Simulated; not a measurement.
# NaAlSe2, a composed functional: a self-consistent calculation at fixed positions

Program: an electronic-structure code (development build), plane waves with its own PAW datasets. The cell is a known structure type with other elements put in, then strained and with its atoms displaced. It was generated, and needn't be a real material.

## Input

Lengths are in Å, energies in eV and positions fractional. Keys for the starting density, mixing and convergence are left out.

```yaml
crystal:
  lattice:
    - [1.910218, 3.33802, -0.025]
    - [-1.902517, 3.333573, -0.000251]
    - [-0.046156, -2.249538, 6.624493]
  atoms:
    - { symbol: Na, position: [0.008831, 0.983182, 0.986598] }
    - { symbol: Al, position: [0.509313, 0.49534, 0.502798] }
    - { symbol: Se, position: [0.231167, 0.243902, 0.714959] }
    - { symbol: Se, position: [0.73825, 0.751975, 0.280607] }
kpoints:
  mp_grid: { grid: [6, 6, 3], shift: [0.0, 0.5, 0.0] }
magnetization:
  spin_polarized: false
scf:
  occupations: { method: cold, width: 0.0282 }
  lower_state_search: "off"
hamiltonian:
  pseudopotentials: { kind: paw }
  xc: { exchange: { pbe: 0.24, rpw86: 0.76 }, correlation: vwn5 }
basis:
  ecutwfc: 420
```

## Result

- Free energy: -13134.2179 eV per cell, -3283.5545 eV per atom (its zero depends on the PAW datasets)
- Energy extrapolated to zero smearing: -13134.2179 eV per cell
- Valence electrons: 44
- k-points at the start of the run: 54
- Spin: not polarised

Electrons near each atom are the smooth valence density's integral over a sphere (radii in Å: Na 1.40, Al 1.40, Se 1.40). The spheres may overlap, only waves up to 11 Å⁻¹ are summed, and the values aren't ionic charges.

| Atom | Electrons |
|---|---|
| Na 1 | 8.33 |
| Al 2 | 1.96 |
| Se 3 | 15.23 |
| Se 4 | 15.19 |

Long-wave Fourier components of the smooth valence density, as its integral over the cell times exp(-iG·r), in electrons:

| h k l | d, Å | Re | Im |
|---|---|---|---|
| 0 0 1 | 6.615 | 0.12 | 0.62 |
| 0 0 2 | 3.308 | -13.9 | 0.56 |
| 1 1 -1 | 3.294 | 9.89 | 0.12 |
| 0 1 0 | 3.266 | 6.76 | 0.71 |
| 1 0 0 | 3.260 | 6.72 | -0.32 |
| 1 0 -1 | 3.157 | -15.0 | -2.83 |
| 1 1 0 | 3.155 | -15.2 | -2.16 |
| 0 1 -1 | 3.130 | -14.9 | 0.19 |
| 1 1 -2 | 2.778 | 26.1 | 0.81 |
| 0 1 1 | 2.761 | 26.8 | 1.76 |
| 1 0 1 | 2.736 | 26.6 | 2.35 |
| 1 0 -2 | 2.563 | 13.3 | -0.84 |
| 1 1 1 | 2.544 | 10.9 | 1.44 |
| 0 1 -2 | 2.531 | 13.4 | -0.50 |

This state isn't known to be the ground state.
